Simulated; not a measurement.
# Si2Mn2Er, PBE: a self-consistent calculation at fixed positions

Program: an electronic-structure code (development build), plane waves with its own PAW datasets. The cell is a known structure type with other elements put in, at an estimated volume. It was generated, and needn't be a real material.

## Input

Lengths are in Å, energies in eV and positions fractional. Keys for the starting density, mixing and convergence are left out.

```yaml
crystal:
  lattice:
    - [0.0, 4.07334417, 0.0]
    - [4.07334417, 0.0, 0.0]
    - [2.03667158, 2.03667158, -4.9641984]
  atoms:
    - { symbol: Si, position: [0.378, 0.378, 0.244] }
    - { symbol: Si, position: [0.622, 0.622, 0.756] }
    - { symbol: Mn, position: [0.75, 0.25, 0.5] }
    - { symbol: Mn, position: [0.25, 0.75, 0.5] }
    - { symbol: Er, position: [0.0, 0.0, 0.0] }
kpoints:
  mp_grid: { grid: [5, 5, 4], shift: [0.0, 0.0, 0.0] }
magnetization:
  spin_polarized: true
scf:
  occupations: { method: fermi_dirac, width: 0.0207 }
hamiltonian:
  pseudopotentials: { kind: paw }
  xc: pbe
basis:
  ecutwfc: 420
```

## Result

- Free energy: -21159.1108 eV per cell, -4231.8222 eV per atom (its zero depends on the PAW datasets)
- Energy extrapolated to zero smearing: -21159.1062 eV per cell
- Valence electrons: 60
- k-points at the start of the run: 33
- Spin: collinear
- Total spin moment of the cell: about 6.4 μB

Electrons near each atom are the smooth valence density's integral over a sphere (radii in Å: Si 1.40, Mn 1.40, Er 1.40). The spheres may overlap, only waves up to 11 Å⁻¹ are summed, and the values aren't ionic charges. The spin moments are the program's own, from other spheres that don't overlap.

| Atom | Electrons | Spin moment, μB |
|---|---|---|
| Si 1 | 3.72 | -0.07 |
| Si 2 | 3.72 | -0.07 |
| Mn 3 | 14.70 | 1.89 |
| Mn 4 | 14.70 | 1.89 |
| Er 5 | 19.89 | 2.60 |

Long-wave Fourier components of the smooth valence density, as its integral over the cell times exp(-iG·r), in electrons:

| h k l | d, Å | Re | Im |
|---|---|---|---|
| 0 0 1 | 4.964 | -7.41 | 0.00 |
| 0 1 0 | 3.768 | 13.8 | 0.00 |
| 0 1 1 | 3.768 | 13.8 | 0.00 |
| 1 0 0 | 3.768 | 13.8 | 0.00 |
| 1 0 1 | 3.768 | 13.8 | 0.00 |
| 1 -1 0 | 2.880 | -4.30 | 0.00 |
| 1 1 1 | 2.880 | -4.32 | 0.00 |
| 0 1 2 | 2.569 | 13.8 | 0.00 |
| 0 1 -1 | 2.569 | 13.8 | 0.00 |
| 1 0 2 | 2.569 | 13.8 | 0.00 |
| 1 0 -1 | 2.569 | 13.8 | 0.00 |
| 1 -1 1 | 2.491 | 30.8 | 0.00 |
| 1 -1 -1 | 2.491 | 30.8 | 0.00 |
| 1 1 0 | 2.491 | 30.8 | 0.00 |

This state isn't known to be the ground state. An open f shell has many self-consistent states, and a run often ends in a higher one.
